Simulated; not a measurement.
# O6PtNa2H6, r2SCAN: a self-consistent calculation at fixed positions

Program: an electronic-structure code (development build), plane waves with its own PAW datasets. The cell matches entry 1524013 of the Crystallography Open Database, at 1.000 times its volume per atom.

## Input

Lengths are in Å, energies in eV and positions fractional. Keys for the starting density, mixing and convergence are left out.

```yaml
crystal:
  lattice:
    - [5.8306694, 0.0, 0.0]
    - [-2.9153347, 5.04950369, 0.0]
    - [0.0, 0.0, 4.75473041]
  atoms:
    - { symbol: O, position: [0.296, 0.023, 0.256] }
    - { symbol: O, position: [0.977, 0.273, 0.256] }
    - { symbol: O, position: [0.727, 0.704, 0.256] }
    - { symbol: O, position: [0.704, 0.977, 0.744] }
    - { symbol: O, position: [0.023, 0.727, 0.744] }
    - { symbol: O, position: [0.273, 0.296, 0.744] }
    - { symbol: Pt, position: [0.0, 0.0, 0.0] }
    - { symbol: Na, position: [0.3333, 0.6667, 0.0] }
    - { symbol: Na, position: [0.6667, 0.3333, 0.0] }
    - { symbol: H, position: [0.346, 0.149, 0.404] }
    - { symbol: H, position: [0.851, 0.197, 0.404] }
    - { symbol: H, position: [0.803, 0.654, 0.404] }
    - { symbol: H, position: [0.654, 0.851, 0.596] }
    - { symbol: H, position: [0.149, 0.803, 0.596] }
    - { symbol: H, position: [0.197, 0.346, 0.596] }
kpoints:
  mp_grid: { grid: [4, 4, 4], shift: [0.0, 0.0, 0.5] }
magnetization:
  spin_polarized: false
scf:
  occupations: { method: fermi_dirac }
  lower_state_search: "off"
hamiltonian:
  pseudopotentials: { kind: paw }
  xc: r2scan
basis:
  ecutwfc: 500
```

## Result

- Free energy: -19022.8423 eV per cell, -1268.1895 eV per atom (its zero depends on the PAW datasets)
- Energy extrapolated to zero smearing: -19022.8423 eV per cell
- Valence electrons: 78
- k-points at the start of the run: 32
- Spin: not polarised

Electrons near each atom are the smooth valence density's integral over a sphere (radii in Å: O 0.95, Pt 1.40, Na 1.40, H 0.66). The spheres may overlap, only waves up to 11 Å⁻¹ are summed, and the values aren't ionic charges.

| Atom | Electrons |
|---|---|
| O 1 | 5.87 |
| O 2 | 5.87 |
| O 3 | 5.87 |
| O 4 | 5.87 |
| O 5 | 5.87 |
| O 6 | 5.87 |
| Pt 7 | 17.16 |
| Na 8 | 8.38 |
| Na 9 | 8.38 |
| H 10 | 1.10 |
| H 11 | 1.10 |
| H 12 | 1.10 |
| H 13 | 1.10 |
| H 14 | 1.10 |
| H 15 | 1.10 |

Long-wave Fourier components of the smooth valence density, as its integral over the cell times exp(-iG·r), in electrons:

| h k l | d, Å | Re | Im |
|---|---|---|---|
| 1 0 0 | 5.050 | 13.5 | 0.00 |
| 1 -1 0 | 5.050 | 13.5 | 0.00 |
| 0 1 0 | 5.050 | 13.5 | 0.00 |
| 0 0 1 | 4.755 | 25.0 | 0.00 |
| 1 0 1 | 3.462 | 6.58 | 0.00 |
| 1 0 -1 | 3.462 | 1.91 | 0.00 |
| 1 -1 1 | 3.462 | 1.90 | 0.00 |
| 1 -1 -1 | 3.462 | 6.57 | 0.00 |
| 0 1 1 | 3.462 | 1.91 | 0.00 |
| 0 1 -1 | 3.462 | 6.58 | 0.00 |
| 2 -1 0 | 2.915 | 10.7 | 0.00 |
| 1 1 0 | 2.915 | 10.7 | 0.00 |
| 1 -2 0 | 2.915 | 10.7 | 0.00 |
| 2 0 0 | 2.525 | -5.07 | 0.00 |

This state isn't known to be the ground state.
